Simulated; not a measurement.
# V2C2, r2SCAN with spin-orbit coupling: a self-consistent calculation at fixed positions

Program: an electronic-structure code (development build), plane waves with its own PAW datasets. The cell is strained, with displaced atoms. It was generated, and needn't be a real material.

## Input

Lengths are in Å, energies in eV and positions fractional. Keys for the starting density, mixing and convergence are left out.

```yaml
crystal:
  lattice:
    - [-2.102912, -0.047487, 2.049503]
    - [2.1812, 0.092615, 2.12779]
    - [0.140102, 4.326305, 0.045127]
  atoms:
    - { symbol: V, position: [0.004093, 0.969816, 0.004415] }
    - { symbol: V, position: [0.495383, 0.522194, 0.506157] }
    - { symbol: C, position: [0.971381, 0.971126, 0.50568] }
    - { symbol: C, position: [0.524018, 0.575106, 0.987644] }
kpoints:
  mp_grid: { grid: [6, 6, 4], shift: [0.5, 0.0, 0.0] }
magnetization:
  noncollinear: true
  spin_orbit: true
scf:
  occupations: { method: fermi_dirac, width: 0.031 }
hamiltonian:
  pseudopotentials: { kind: paw_fr }
  xc: r2scan
basis:
  ecutwfc: 500
```

## Result

- Free energy: -6336.8844 eV per cell, -1584.2211 eV per atom (its zero depends on the PAW datasets)
- Energy extrapolated to zero smearing: -6336.8803 eV per cell
- Valence electrons: 34
- k-points at the start of the run: 72
- Spin: spinor wavefunctions, with every site's spin moment under 0.01 μB

Electrons near each atom are the smooth valence density's integral over a sphere (radii in Å: V 1.40, C 1.06). The spheres may overlap, only waves up to 11 Å⁻¹ are summed, and the values aren't ionic charges.

| Atom | Electrons |
|---|---|
| V 1 | 13.00 |
| V 2 | 12.83 |
| C 3 | 3.97 |
| C 4 | 4.05 |

Long-wave Fourier components of the smooth valence density, as the integral over the cell of the density times exp(-iG·r), in electrons:

| h k l | d, Å | Re | Im |
|---|---|---|---|
| 0 0 1 | 4.319 | 0.01 | 0.47 |
| 0 1 0 | 3.042 | 0.17 | 4.41 |
| 1 0 0 | 2.934 | -0.01 | 0.35 |
| 0 1 1 | 2.560 | 10.6 | 0.39 |
| 1 0 -1 | 2.462 | 10.4 | 0.52 |
| 0 1 -1 | 2.420 | 10.4 | 1.40 |
| 1 0 1 | 2.393 | 10.2 | -0.57 |
| 0 0 2 | 2.159 | 15.3 | -0.69 |
| 1 -1 0 | 2.138 | 14.7 | 0.18 |
| 1 1 0 | 2.087 | 14.0 | -0.01 |
| 1 -1 -1 | 1.967 | 0.00 | -1.92 |
| 1 1 1 | 1.894 | -0.09 | 0.58 |
| 1 -1 1 | 1.869 | -0.18 | -1.44 |
| 1 1 -1 | 1.865 | -0.24 | 0.25 |

This state isn't known to be the ground state.
